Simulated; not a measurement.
# NGd3In, a composed functional: a self-consistent calculation at fixed positions

Program: an electronic-structure code (development build), plane waves with its own PAW datasets. The cell is a known structure type with other elements put in, at an estimated volume. It was generated, and needn't be a real material.

## Input

Lengths are in Å, energies in eV and positions fractional. Keys for the starting density, mixing and convergence are left out.

```yaml
crystal:
  lattice:
    - [4.835793, 0.0, 0.0]
    - [0.0, 4.835793, 0.0]
    - [0.0, 0.0, 4.835793]
  atoms:
    - { symbol: "N", position: [0.5, 0.5, 0.5] }
    - { symbol: Gd, position: [0.5, 0.5, 0.0], spin: 7.0 }
    - { symbol: Gd, position: [0.0, 0.5, 0.5], spin: 7.0 }
    - { symbol: Gd, position: [0.5, 0.0, 0.5], spin: 7.0 }
    - { symbol: In, position: [0.0, 0.0, 0.0] }
kpoints:
  mp_grid: { grid: [4, 4, 4], shift: [0, 0, 0] }
magnetization:
  spin_polarized: true
scf:
  occupations: { method: fermi_dirac, width: 0.021 }
hamiltonian:
  pseudopotentials: { kind: paw }
  xc: { exchange: pbe, correlation: pbe, exx: { coeff: 0.137 } }
basis:
  ecutwfc: 420
```

## Result

- Free energy: -33986.6054 eV per cell, -6797.3211 eV per atom (its zero depends on the PAW datasets)
- Energy extrapolated to zero smearing: -33986.6036 eV per cell
- Valence electrons: 72
- k-points at the start of the run: 10
- Spin: collinear
- Total spin moment of the cell: about 21.6 μB

Electrons near each atom are the smooth valence density's integral over a sphere (radii in Å: N 1.02, Gd 1.40, In 1.40). The spheres may overlap, only waves up to 11 Å⁻¹ are summed, and the values aren't ionic charges. The spin moments are the program's own, from other spheres that don't overlap.

| Atom | Electrons | Spin moment, μB |
|---|---|---|
| N 1 | 4.90 | -0.13 |
| Gd 2 | 15.78 | 6.96 |
| Gd 3 | 15.78 | 6.96 |
| Gd 4 | 15.78 | 6.96 |
| In 5 | 11.56 | -0.11 |

Long-wave Fourier components of the smooth valence density, as its integral over the cell times exp(-iG·r), in electrons:

| h k l | d, Å | Re | Im |
|---|---|---|---|
| 0 0 1 | 4.836 | -8.08 | 0.00 |
| 0 1 0 | 4.836 | -8.08 | 0.00 |
| 1 0 0 | 4.836 | -8.08 | 0.00 |
| 0 1 1 | 3.419 | 0.79 | 0.00 |
| 0 1 -1 | 3.419 | 0.79 | 0.00 |
| 1 0 1 | 3.419 | 0.79 | 0.00 |
| 1 0 -1 | 3.419 | 0.79 | 0.00 |
| 1 1 0 | 3.419 | 0.79 | 0.00 |
| 1 -1 0 | 3.419 | 0.79 | 0.00 |
| 1 1 1 | 2.792 | 32.9 | 0.00 |
| 1 1 -1 | 2.792 | 32.9 | 0.00 |
| 1 -1 1 | 2.792 | 32.9 | 0.00 |
| 1 -1 -1 | 2.792 | 32.9 | 0.00 |
| 0 0 2 | 2.418 | 34.0 | 0.00 |

This state isn't known to be the ground state.
